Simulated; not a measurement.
# Pt2CdSr2, PBE: a self-consistent calculation at fixed positions

Program: an electronic-structure code (development build), plane waves with its own PAW datasets. The cell is strained, with displaced atoms. It was generated, and needn't be a real material.

## Input

Lengths are in Å, energies in eV and positions fractional. Keys for the starting density, mixing and convergence are left out.

```yaml
crystal:
  lattice:
    - [-2.25913, 2.932639, 4.530418]
    - [4.505819, 0.002177, -0.007581]
    - [2.261964, 2.920933, -4.52145]
  atoms:
    - { symbol: Pt, position: [0.751247, 0.491213, 0.742124] }
    - { symbol: Pt, position: [0.338363, 0.481415, 0.329118] }
    - { symbol: Cd, position: [0.99476, 0.978816, 0.005333] }
    - { symbol: Sr, position: [0.673696, 0.273077, 0.240903] }
    - { symbol: Sr, position: [0.257345, 0.828105, 0.638058] }
kpoints:
  mp_grid: { grid: [4, 5, 4], shift: [0.5, 0.5, 0.0] }
magnetization:
  spin_polarized: false
scf:
  occupations: { method: fermi_dirac }
  lower_state_search: "off"
hamiltonian:
  pseudopotentials: { kind: paw }
  xc: pbe
basis:
  ecutwfc: 420
```

## Result

- Free energy: -40391.4848 eV per cell, -8078.2970 eV per atom (its zero depends on the PAW datasets)
- Energy extrapolated to zero smearing: -40391.4484 eV per cell
- Valence electrons: 76
- k-points at the start of the run: 40
- Spin: not polarised

Electrons near each atom are the smooth valence density's integral over a sphere (radii in Å: Pt 1.40, Cd 1.40, Sr 1.40). The spheres may overlap, only waves up to 11 Å⁻¹ are summed, and the values aren't ionic charges.

| Atom | Electrons |
|---|---|
| Pt 1 | 17.13 |
| Pt 2 | 17.11 |
| Cd 3 | 18.89 |
| Sr 4 | 8.17 |
| Sr 5 | 8.17 |

Long-wave Fourier components of the smooth valence density, as its integral over the cell times exp(-iG·r), in electrons:

| h k l | d, Å | Re | Im |
|---|---|---|---|
| 1 0 0 | 4.921 | 5.66 | 2.00 |
| 0 0 1 | 4.907 | 4.96 | -0.47 |
| 1 0 -1 | 4.522 | 34.2 | 1.29 |
| 1 -1 -1 | 4.038 | -6.15 | 3.63 |
| 0 1 0 | 4.028 | -9.28 | -0.91 |
| 0 1 1 | 3.572 | 9.73 | -0.02 |
| 1 -1 0 | 3.569 | 12.3 | -9.85 |
| 1 0 1 | 2.927 | 4.83 | 13.9 |
| 2 -1 -1 | 2.808 | 24.6 | -0.56 |
| 1 -1 -2 | 2.804 | 23.8 | -1.47 |
| 1 1 0 | 2.802 | 25.1 | 0.44 |
| 0 1 -1 | 2.795 | 24.1 | -0.77 |
| 2 0 -1 | 2.683 | 13.4 | 3.28 |
| 1 0 -2 | 2.677 | 12.6 | -2.84 |

This state isn't known to be the ground state.
